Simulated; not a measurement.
# O4BrBi2, a composed functional: a self-consistent calculation at fixed positions

Program: an electronic-structure code (development build), plane waves with its own PAW datasets. The cell is a crystal's, with a point defect. It was generated, and needn't be a real material.

## Input

Lengths are in Å, energies in eV and positions fractional. Keys for the starting density, mixing and convergence are left out.

```yaml
crystal:
  lattice:
    - [3.901061, -0.024096, -0.033416]
    - [-0.024096, 3.966547, -0.044137]
    - [-0.078863, -0.104163, 9.327491]
  atoms:
    - { symbol: O, position: [0.46166, 0.974958, 0.842674] }
    - { symbol: O, position: [0.977681, 0.497146, 0.853811] }
    - { symbol: O, position: [0.489642, 0.001728, 0.172753] }
    - { symbol: O, position: [0.998444, 0.521027, 0.167545] }
    - { symbol: Br, position: [0.997826, 0.966532, 0.49077] }
    - { symbol: Bi, position: [0.507282, 0.538762, 0.719367] }
    - { symbol: Bi, position: [0.490858, 0.501437, 0.28819] }
kpoints:
  mp_grid: { grid: [5, 5, 2], shift: [0.0, 0.0, 0.0] }
magnetization:
  spin_polarized: false
scf:
  occupations: { method: cold, width: 0.0101 }
  lower_state_search: "off"
hamiltonian:
  pseudopotentials: { kind: paw }
  xc: { exchange: { slater: 0.49, pbe: 0.51 }, correlation: pbesol }
basis:
  ecutwfc: 420
```

## Result

- Free energy: -29378.2529 eV per cell, -4196.8933 eV per atom (its zero depends on the PAW datasets)
- Energy extrapolated to zero smearing: -29378.2529 eV per cell
- Valence electrons: 61
- k-points at the start of the run: 26
- Spin: not polarised

Electrons near each atom are the smooth valence density's integral over a sphere (radii in Å: O 0.95, Br 1.40, Bi 1.40). The spheres may overlap, only waves up to 11 Å⁻¹ are summed, and the values aren't ionic charges.

| Atom | Electrons |
|---|---|
| O 1 | 5.38 |
| O 2 | 5.32 |
| O 3 | 5.37 |
| O 4 | 5.37 |
| Br 5 | 6.02 |
| Bi 6 | 12.72 |
| Bi 7 | 12.68 |

Long-wave Fourier components of the smooth valence density, as its integral over the cell times exp(-iG·r), in electrons:

| h k l | d, Å | Re | Im |
|---|---|---|---|
| 0 0 1 | 9.325 | 0.26 | -0.96 |
| 0 0 2 | 4.662 | -24.0 | 2.54 |
| 0 1 0 | 3.966 | -15.2 | 4.64 |
| 1 0 0 | 3.900 | -15.2 | -0.83 |
| 0 1 -1 | 3.679 | 2.02 | -0.58 |
| 1 0 -1 | 3.621 | 1.49 | 0.07 |
| 0 1 1 | 3.620 | -2.13 | -0.62 |
| 1 0 1 | 3.576 | 0.10 | -0.74 |
| 0 0 3 | 3.108 | -10.4 | 1.81 |
| 0 1 -2 | 3.055 | 15.7 | -1.16 |
| 1 0 -2 | 3.017 | 17.4 | 0.77 |
| 0 1 2 | 2.988 | 16.3 | -2.26 |
| 1 0 2 | 2.967 | 18.0 | 0.26 |
| 1 -1 0 | 2.798 | 0.25 | -0.35 |

This state isn't known to be the ground state.
